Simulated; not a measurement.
# LuNaSe2, BLYP: a self-consistent calculation at fixed positions

Program: an electronic-structure code (development build), plane waves with its own PAW datasets. The cell is a known structure type with other elements put in, at an estimated volume. It was generated, and needn't be a real material.

## Input

Lengths are in Å, energies in eV and positions fractional. Keys for the starting density, mixing and convergence are left out.

```yaml
crystal:
  lattice:
    - [3.994959, 0.0, 0.0]
    - [-1.99748, 3.459738, 0.0]
    - [0.0, -2.306488, 6.793628]
  atoms:
    - { symbol: Lu, position: [0.5, 0.0, 0.5] }
    - { symbol: Na, position: [0.0, 0.0, 0.0] }
    - { symbol: Se, position: [0.24146, 0.48292, 0.72438] }
    - { symbol: Se, position: [0.75854, 0.51708, 0.27562] }
kpoints:
  mp_grid: { grid: [5, 6, 3], shift: [0.0, 0.5, 0.5] }
magnetization:
  spin_polarized: false
scf:
  occupations: { method: fermi_dirac }
  lower_state_search: "off"
hamiltonian:
  pseudopotentials: { kind: paw }
  xc: blyp
basis:
  ecutwfc: 420
```

## Result

- Free energy: -27212.3918 eV per cell, -6803.0979 eV per atom (its zero depends on the PAW datasets)
- Energy extrapolated to zero smearing: -27212.3918 eV per cell
- Valence electrons: 66
- k-points at the start of the run: 45
- Spin: not polarised

Electrons near each atom are the smooth valence density's integral over a sphere (radii in Å: Lu 1.40, Na 1.40, Se 1.40). The spheres may overlap, only waves up to 11 Å⁻¹ are summed, and the values aren't ionic charges.

| Atom | Electrons |
|---|---|
| Lu 1 | 22.91 |
| Na 2 | 8.26 |
| Se 3 | 15.23 |
| Se 4 | 15.23 |

Long-wave Fourier components of the smooth valence density, as its integral over the cell times exp(-iG·r), in electrons:

| h k l | d, Å | Re | Im |
|---|---|---|---|
| 0 0 1 | 6.794 | -19.2 | 0.00 |
| 0 1 -1 | 3.411 | -10.1 | 0.00 |
| 1 -1 0 | 3.411 | -10.1 | 0.00 |
| 1 0 0 | 3.411 | -10.1 | 0.00 |
| 0 0 2 | 3.397 | 2.86 | 0.00 |
| 0 1 0 | 3.276 | 1.81 | 0.00 |
| 1 -1 1 | 3.276 | 1.81 | 0.00 |
| 1 0 -1 | 3.276 | 1.81 | 0.00 |
| 0 1 -2 | 2.862 | 44.0 | 0.00 |
| 1 -1 -1 | 2.862 | 44.0 | 0.00 |
| 1 0 1 | 2.862 | 44.0 | 0.00 |
| 0 1 1 | 2.638 | -4.23 | 0.00 |
| 1 -1 2 | 2.638 | -4.22 | 0.00 |
| 1 0 -2 | 2.638 | -4.22 | 0.00 |

This state isn't known to be the ground state.
